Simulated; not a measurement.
# RhMn, PBEsol +U with spin-orbit coupling: a self-consistent calculation at fixed positions

Program: an electronic-structure code (development build), plane waves with its own PAW datasets. The cell is a known structure type with other elements put in, then strained and with its atoms displaced. It was generated, and needn't be a real material.

## Input

Lengths are in Å, energies in eV and positions fractional. Keys for the starting density, mixing and convergence are left out.

```yaml
crystal:
  lattice:
    - [3.076865, -0.008352, -0.026122]
    - [-0.008352, 3.047309, 0.026167]
    - [-0.026122, 0.026167, 3.043585]
  atoms:
    - { symbol: Rh, position: [0.551538, 0.429534, 0.497362], spin: 1, spin_axis: [-0.00858, 0.0086, 0.99993] }
    - { symbol: Mn, position: [0.909461, 0.972238, 0.975964], spin: 4.5, spin_axis: [-0.00858, 0.0086, 0.99993] }
kpoints:
  mp_grid: { grid: [6, 6, 6], shift: [0.5, 0.0, 0.0] }
magnetization:
  noncollinear: true
  spin_orbit: true
scf:
  occupations: { method: fermi_dirac, width: 0.0856 }
hamiltonian:
  pseudopotentials: { kind: paw_fr }
  xc: pbesol
  hubbard:
    projectors: all-electron-ortho-atomic
    sites: [{ species: Mn, l: d, u_eff: 2.46 }]
basis:
  ecutwfc: 420
```

## Result

- Free energy: -10207.6909 eV per cell, -5103.8454 eV per atom (its zero depends on the PAW datasets)
- Energy extrapolated to zero smearing: -10207.6745 eV per cell
- Valence electrons: 32
- k-points at the start of the run: 216
- Spin: spinor wavefunctions
- Total spin moment of the cell: about (-3.5, -2.5, 1.2) μB

Electrons near each atom are the smooth valence density's integral over a sphere (radii in Å: Rh 1.40, Mn 1.40). The spheres may overlap, only waves up to 11 Å⁻¹ are summed, and the values aren't ionic charges. The spin moments are the program's own, under a smooth weight round each atom that overlaps its neighbours', so an atom can show some of a neighbour's spin and they needn't add up to the total.

| Atom | Electrons | Spin moment (x, y, z), μB |
|---|---|---|
| Rh 1 | 16.48 | -0.36, -0.25, 0.13 |
| Mn 2 | 14.67 | -2.86, -2.03, 1.03 |

Eigenvalues of the Hubbard occupation matrices (spin and orbital together):

- Mn 2 3d: 0.10 0.11 0.13 0.14 0.21 0.90 0.96 0.96 0.98 0.99

Long-wave Fourier components of the smooth valence density, as its integral over the cell times exp(-iG·r), in electrons:

| h k l | d, Å | Re | Im |
|---|---|---|---|
| 1 0 0 | 3.076 | -1.48 | 9.19 |
| 0 1 0 | 3.047 | 0.46 | -2.87 |
| 0 0 1 | 3.043 | -0.55 | 1.40 |
| 1 0 -1 | 2.182 | 14.5 | 0.79 |
| 0 1 1 | 2.172 | 14.4 | 5.92 |
| 1 -1 0 | 2.171 | 12.8 | -2.08 |
| 1 1 0 | 2.159 | 13.3 | 6.34 |
| 1 0 1 | 2.145 | 13.0 | 3.04 |
| 0 1 -1 | 2.135 | 14.6 | 3.21 |
| 1 -1 -1 | 1.788 | 2.55 | 5.47 |
| 1 1 1 | 1.761 | -1.21 | 4.36 |
| 1 1 -1 | 1.761 | 0.10 | 3.09 |
| 1 -1 1 | 1.747 | 1.66 | 6.92 |
| 2 0 0 | 1.538 | 5.44 | 2.52 |

This state isn't known to be the ground state.
